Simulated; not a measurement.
# RbSr2Au, revPBE: a self-consistent calculation at fixed positions

Program: an electronic-structure code (development build), plane waves with its own PAW datasets. The cell is a known structure type with other elements put in, at an estimated volume. It was generated, and needn't be a real material.

## Input

Lengths are in Å, energies in eV and positions fractional. Keys for the starting density, mixing and convergence are left out.

```yaml
crystal:
  lattice:
    - [4.15989, 0.0, 0.0]
    - [-2.079945, 3.602576, 0.0]
    - [0.0, -2.401714, 7.982411]
  atoms:
    - { symbol: Rb, position: [0.0, 0.0, 0.0] }
    - { symbol: Sr, position: [0.22397, 0.44794, 0.67191] }
    - { symbol: Sr, position: [0.77603, 0.55206, 0.32809] }
    - { symbol: Au, position: [0.5, 0.0, 0.5] }
kpoints:
  mp_grid: { grid: [5, 5, 3], shift: [0.0, 0.5, 0.5] }
magnetization:
  spin_polarized: false
scf:
  occupations: { method: fermi_dirac }
  lower_state_search: "off"
hamiltonian:
  pseudopotentials: { kind: paw }
  xc: revpbe
basis:
  ecutwfc: 420
```

## Result

- Free energy: -23527.9343 eV per cell, -5881.9836 eV per atom (its zero depends on the PAW datasets)
- Energy extrapolated to zero smearing: -23527.9004 eV per cell
- Valence electrons: 48
- k-points at the start of the run: 24
- Spin: not polarised

Electrons near each atom are the smooth valence density's integral over a sphere (radii in Å: Rb 1.40, Sr 1.40, Au 1.40). The spheres may overlap, only waves up to 11 Å⁻¹ are summed, and the values aren't ionic charges.

| Atom | Electrons |
|---|---|
| Rb 1 | 7.53 |
| Sr 2 | 8.29 |
| Sr 3 | 8.29 |
| Au 4 | 18.15 |

Long-wave Fourier components of the smooth valence density, as its integral over the cell times exp(-iG·r), in electrons:

| h k l | d, Å | Re | Im |
|---|---|---|---|
| 0 0 1 | 7.982 | -18.2 | 0.00 |
| 0 0 2 | 3.991 | 13.0 | 0.00 |
| 1 0 0 | 3.562 | -6.69 | 0.00 |
| 1 -1 0 | 3.562 | -6.69 | 0.00 |
| 0 1 -1 | 3.562 | -6.70 | 0.00 |
| 0 1 0 | 3.450 | 7.79 | 0.00 |
| 1 0 -1 | 3.450 | 7.78 | 0.00 |
| 1 -1 1 | 3.450 | 7.78 | 0.00 |
| 0 1 -2 | 3.087 | 23.7 | 0.00 |
| 1 0 1 | 3.087 | 23.7 | 0.00 |
| 1 -1 -1 | 3.087 | 23.7 | 0.00 |
| 0 1 1 | 2.879 | -0.84 | 0.00 |
| 1 0 -2 | 2.879 | -0.83 | 0.00 |
| 1 -1 2 | 2.879 | -0.83 | 0.00 |

This state isn't known to be the ground state.
